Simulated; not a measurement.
# IrF5OBa, PBE: a self-consistent calculation at fixed positions

Program: an electronic-structure code (development build), plane waves with its own PAW datasets. The cell is a crystal's, with a point defect. It was generated, and needn't be a real material.

## Input

Lengths are in Å, energies in eV and positions fractional. Keys for the starting density, mixing and convergence are left out.

```yaml
crystal:
  lattice:
    - [3.730089, 2.243016, 2.413009]
    - [-3.772789, 2.145882, 2.563498]
    - [-0.105471, -4.370606, 2.472174]
  atoms:
    - { symbol: Ir, position: [0.053573, 0.014821, 0.981461] }
    - { symbol: F, position: [0.213774, 0.344883, 0.970143] }
    - { symbol: F, position: [0.921279, 0.208893, 0.282621] }
    - { symbol: F, position: [0.286199, 0.871534, 0.236618] }
    - { symbol: F, position: [0.745485, 0.677033, 0.074619] }
    - { symbol: F, position: [0.05895, 0.745061, 0.646829] }
    - { symbol: O, position: [0.730921, 0.045109, 0.76841] }
    - { symbol: Ba, position: [0.525836, 0.482232, 0.523619] }
kpoints:
  mp_grid: { grid: [4, 4, 4], shift: [0.0, 0.0, 0.5] }
magnetization:
  spin_polarized: false
scf:
  occupations: { method: fermi_dirac }
  lower_state_search: "off"
hamiltonian:
  pseudopotentials: { kind: paw }
  xc: pbe
basis:
  ecutwfc: 420
```

## Result

- Free energy: -22493.3840 eV per cell, -2811.6730 eV per atom (its zero depends on the PAW datasets)
- Energy extrapolated to zero smearing: -22493.2760 eV per cell
- Valence electrons: 68
- k-points at the start of the run: 32
- Spin: not polarised

Electrons near each atom are the smooth valence density's integral over a sphere (radii in Å: Ir 1.40, F 0.96, O 0.95, Ba 1.40). The spheres may overlap, only waves up to 11 Å⁻¹ are summed, and the values aren't ionic charges.

| Atom | Electrons |
|---|---|
| Ir 1 | 16.93 |
| F 2 | 6.82 |
| F 3 | 6.69 |
| F 4 | 6.76 |
| F 5 | 6.65 |
| F 6 | 6.68 |
| O 7 | 5.62 |
| Ba 8 | 7.28 |

Long-wave Fourier components of the smooth valence density, as its integral over the cell times exp(-iG·r), in electrons:

| h k l | d, Å | Re | Im |
|---|---|---|---|
| 0 1 0 | 4.962 | 11.7 | 1.99 |
| 0 0 1 | 4.909 | 15.0 | -1.44 |
| 1 0 0 | 4.854 | 17.2 | -3.14 |
| 1 0 -1 | 3.822 | 14.1 | -4.95 |
| 1 -1 0 | 3.748 | 14.4 | -0.35 |
| 0 1 -1 | 3.737 | 12.2 | -3.05 |
| 0 1 1 | 3.286 | 8.29 | -2.53 |
| 1 1 0 | 3.246 | 12.7 | -4.10 |
| 1 0 1 | 3.172 | 8.09 | -2.54 |
| 1 -1 -1 | 3.047 | 14.0 | 0.17 |
| 1 1 -1 | 3.009 | 12.4 | -4.85 |
| 1 -1 1 | 2.916 | 15.9 | 5.07 |
| 1 1 1 | 2.481 | -20.5 | -7.20 |
| 0 2 0 | 2.481 | -0.71 | -0.25 |

This state isn't known to be the ground state.
